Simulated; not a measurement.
# Nd2Tl2SiC, a composed functional +U: a self-consistent calculation at fixed positions

Program: an electronic-structure code (development build), plane waves with its own PAW datasets. The cell is a known structure type with other elements put in, at an estimated volume. It was generated, and needn't be a real material.

## Input

Lengths are in Å, energies in eV and positions fractional. Keys for the starting density, mixing and convergence are left out.

```yaml
crystal:
  lattice:
    - [-2.222548, 3.404779, 4.974195]
    - [4.445097, 0.0, 0.0]
    - [2.222548, 3.404779, -4.974195]
  symmetry: { detect: false, time_reversal: true }
  atoms:
    - { symbol: Nd, position: [0.30941, 0.80941, 0.69059] }
    - { symbol: Nd, position: [0.69059, 0.19059, 0.30941] }
    - { symbol: Tl, position: [0.7949, 0.5, 0.7949] }
    - { symbol: Tl, position: [0.2051, 0.5, 0.2051] }
    - { symbol: Si, position: [0.0, 0.0, 0.0] }
    - { symbol: C, position: [0.5, 0.5, 0.5] }
kpoints:
  mp_grid: { grid: [3, 5, 3], shift: [0.0, 0.0, 0.0] }
magnetization:
  spin_polarized: false
scf:
  occupations: { method: tetrahedron }
hamiltonian:
  pseudopotentials: { kind: paw }
  xc: { exchange: rpbe, correlation: pbe }
  hubbard:
    projectors: all-electron-ortho-atomic
    sites: [{ species: Nd, l: f, u_eff: 5.25 }]
basis:
  ecutwfc: 420
```

## Result

- Free energy: -38480.1085 eV per cell, -6413.3514 eV per atom (its zero depends on the PAW datasets)
- Valence electrons: 62
- k-points at the start of the run: 23
- Spin: not polarised

Electrons near each atom are the smooth valence density's integral over a sphere (radii in Å: Nd 1.40, Tl 1.40, Si 1.40, C 1.06). The spheres may overlap, only waves up to 11 Å⁻¹ are summed, and the values aren't ionic charges.

| Atom | Electrons |
|---|---|
| Nd 1 | 11.55 |
| Nd 2 | 11.55 |
| Tl 3 | 11.73 |
| Tl 4 | 11.73 |
| Si 5 | 3.26 |
| C 6 | 3.77 |

Eigenvalues of the Hubbard occupation matrices (for one spin):

- Nd 1 4f: 0.00 0.00 0.00 0.00 0.01 0.86 0.98
- Nd 2 4f: 0.00 0.00 0.00 0.00 0.01 0.86 0.98

Long-wave Fourier components of the smooth valence density, as its integral over the cell times exp(-iG·r), in electrons:

| h k l | d, Å | Re | Im |
|---|---|---|---|
| 0 0 1 | 5.619 | -2.71 | 0.00 |
| 1 0 0 | 5.619 | -2.71 | 0.00 |
| 1 0 -1 | 4.974 | 11.1 | 0.00 |
| 0 1 0 | 4.058 | -12.5 | 0.00 |
| 1 -1 -1 | 4.058 | -12.5 | 0.00 |
| 0 1 1 | 3.722 | -16.6 | 0.00 |
| 1 -1 0 | 3.722 | -16.6 | 0.00 |
| 1 0 1 | 3.405 | 6.38 | 0.00 |
| 1 0 -2 | 2.981 | 14.3 | 0.00 |
| 2 0 -1 | 2.981 | 14.3 | 0.00 |
| 0 1 -1 | 2.980 | 9.23 | 0.00 |
| 1 1 0 | 2.980 | 9.23 | 0.00 |
| 1 -1 -2 | 2.980 | 9.25 | 0.00 |
| 2 -1 -1 | 2.980 | 9.25 | 0.00 |

A later search on this cell and these settings reached a state 1.7 meV per atom lower, so the state above isn't the ground state.
